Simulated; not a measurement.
# In2Ni3Se2, r2SCAN +U: a self-consistent calculation at fixed positions

Program: an electronic-structure code (development build), plane waves with its own PAW datasets. The cell is a known structure type with other elements put in, at an estimated volume. It was generated, and needn't be a real material.

## Input

Lengths are in Å, energies in eV and positions fractional. Keys for the starting density, mixing and convergence are left out.

```yaml
crystal:
  lattice:
    - [0.0, -3.114941, 4.474129]
    - [2.63844, -1.655733, -4.474129]
    - [2.993799, 1.655733, 4.474129]
  atoms:
    - { symbol: In, position: [0.0, 0.0, 0.0] }
    - { symbol: Ni, position: [0.0, 0.5, 0.5] }
    - { symbol: Ni, position: [0.5, 0.0, 0.5] }
    - { symbol: Ni, position: [0.0, 0.0, 0.5] }
    - { symbol: Se, position: [0.721, 0.279, 0.837] }
    - { symbol: Se, position: [0.279, 0.721, 0.163] }
    - { symbol: In, position: [0.5, 0.5, 0.5] }
kpoints:
  mp_grid: { grid: [4, 4, 4], shift: [0.0, 0.0, 0.5] }
magnetization:
  spin_polarized: false
scf:
  occupations: { method: gaussian, width: 0.0667 }
  lower_state_search: "off"
hamiltonian:
  pseudopotentials: { kind: paw }
  xc: r2scan
  hubbard:
    projectors: all-electron-ortho-atomic
    sites: [{ species: Ni, l: d, u_eff: 5.18 }]
basis:
  ecutwfc: 500
```

## Result

- Free energy: -39711.7571 eV per cell, -5673.1082 eV per atom (its zero depends on the PAW datasets)
- Energy extrapolated to zero smearing: -39711.7538 eV per cell
- Valence electrons: 112
- k-points at the start of the run: 10
- Spin: not polarised

Electrons near each atom are the smooth valence density's integral over a sphere (radii in Å: In 1.40, Ni 1.38, Se 1.40). The spheres may overlap, only waves up to 11 Å⁻¹ are summed, and the values aren't ionic charges.

| Atom | Electrons |
|---|---|
| In 1 | 11.32 |
| Ni 2 | 18.05 |
| Ni 3 | 18.05 |
| Ni 4 | 18.05 |
| Se 5 | 15.39 |
| Se 6 | 15.39 |
| In 7 | 11.39 |

Eigenvalues of the Hubbard occupation matrices (for one spin):

- Ni 2 3d: 0.72 0.92 0.95 0.96 0.97
- Ni 3 3d: 0.72 0.92 0.95 0.96 0.97
- Ni 4 3d: 0.72 0.92 0.95 0.96 0.97

Long-wave Fourier components of the smooth valence density, as its integral over the cell times exp(-iG·r), in electrons:

| h k l | d, Å | Re | Im |
|---|---|---|---|
| 0 0 1 | 4.671 | -34.0 | 0.00 |
| 1 0 0 | 4.474 | 11.0 | 0.00 |
| 0 1 0 | 4.474 | 11.0 | 0.00 |
| 1 -1 1 | 4.474 | 11.0 | 0.00 |
| 1 0 1 | 3.915 | -20.4 | 0.00 |
| 1 -1 0 | 3.915 | -20.4 | 0.00 |
| 0 1 -1 | 3.915 | -20.4 | 0.00 |
| 0 1 1 | 2.813 | 16.4 | 0.00 |
| 1 0 -1 | 2.813 | 16.4 | 0.00 |
| 1 -1 2 | 2.813 | 16.4 | 0.00 |
| 1 1 0 | 2.726 | 21.1 | 0.00 |
| 1 -2 1 | 2.726 | 21.1 | 0.00 |
| 2 -1 1 | 2.726 | 21.1 | 0.00 |
| 0 1 -2 | 2.410 | -2.67 | 0.00 |

This state isn't known to be the ground state.
